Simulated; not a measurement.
# Cs3AlTe6, a composed functional: a self-consistent calculation at fixed positions

Program: an electronic-structure code (development build), plane waves with its own PAW datasets. The cell is a known structure type with other elements put in, at an estimated volume. It was generated, and needn't be a real material.

## Input

Lengths are in Å, energies in eV and positions fractional. Keys for the starting density, mixing and convergence are left out.

```yaml
crystal:
  lattice:
    - [0.0, 5.499277, 5.499277]
    - [5.499277, 0.0, 5.499277]
    - [5.499277, 5.499277, 0.0]
  atoms:
    - { symbol: Cs, position: [0.75, 0.75, 0.75] }
    - { symbol: Cs, position: [0.25, 0.25, 0.25] }
    - { symbol: Cs, position: [0.0, 0.0, 0.0] }
    - { symbol: Al, position: [0.5, 0.5, 0.5] }
    - { symbol: Te, position: [0.2965, 0.7035, 0.7035] }
    - { symbol: Te, position: [0.7035, 0.2965, 0.7035] }
    - { symbol: Te, position: [0.7035, 0.2965, 0.2965] }
    - { symbol: Te, position: [0.2965, 0.7035, 0.2965] }
    - { symbol: Te, position: [0.7035, 0.7035, 0.2965] }
    - { symbol: Te, position: [0.2965, 0.2965, 0.7035] }
kpoints:
  mp_grid: { grid: [2, 2, 2], shift: [0, 0, 0] }
magnetization:
  spin_polarized: false
scf:
  occupations: { method: gaussian, width: 0.0465 }
hamiltonian:
  pseudopotentials: { kind: paw }
  xc:
    exchange: hjs_pbesol
    correlation: pbesol
    exx: { coeff: 0.325, omega: 0.216 }
basis:
  ecutwfc: 420
```

## Result

The hybrid ran on the mesh above. Its free energy and density were then corrected to a 3×3×3 mesh, by adding the change that a PBEsol run showed between the two meshes.

- Free energy: -58999.0459 eV per cell, -5899.9046 eV per atom (its zero depends on the PAW datasets)
- Valence electrons: 126
- k-points at the start of the run: 3
- Spin: not polarised

Electrons near each atom are the smooth valence density's integral over a sphere (radii in Å: Cs 1.40, Al 1.40, Te 1.40). The spheres may overlap, only waves up to 11 Å⁻¹ are summed, and the values aren't ionic charges.

| Atom | Electrons |
|---|---|
| Cs 1 | 6.70 |
| Cs 2 | 6.70 |
| Cs 3 | 6.85 |
| Al 4 | 4.61 |
| Te 5 | 14.32 |
| Te 6 | 14.32 |
| Te 7 | 14.32 |
| Te 8 | 14.32 |
| Te 9 | 14.32 |
| Te 10 | 14.32 |

Long-wave Fourier components of the smooth valence density, as its integral over the cell times exp(-iG·r), in electrons:

| h k l | d, Å | Re | Im |
|---|---|---|---|
| 0 0 1 | 6.350 | -19.5 | 0.00 |
| 0 1 0 | 6.350 | -19.5 | 0.00 |
| 1 0 0 | 6.350 | -19.5 | 0.00 |
| 1 1 1 | 6.350 | -19.5 | 0.00 |
| 0 1 1 | 5.499 | 27.1 | 0.00 |
| 1 0 1 | 5.499 | 27.1 | 0.00 |
| 1 1 0 | 5.499 | 27.1 | 0.00 |
| 0 1 -1 | 3.889 | -0.33 | 0.00 |
| 1 0 -1 | 3.889 | -0.33 | 0.00 |
| 1 1 2 | 3.889 | -0.33 | 0.00 |
| 1 -1 0 | 3.889 | -0.33 | 0.00 |
| 1 2 1 | 3.889 | -0.33 | 0.00 |
| 2 1 1 | 3.889 | -0.33 | 0.00 |
| 1 1 -1 | 3.316 | 6.62 | 0.00 |

This state isn't known to be the ground state.
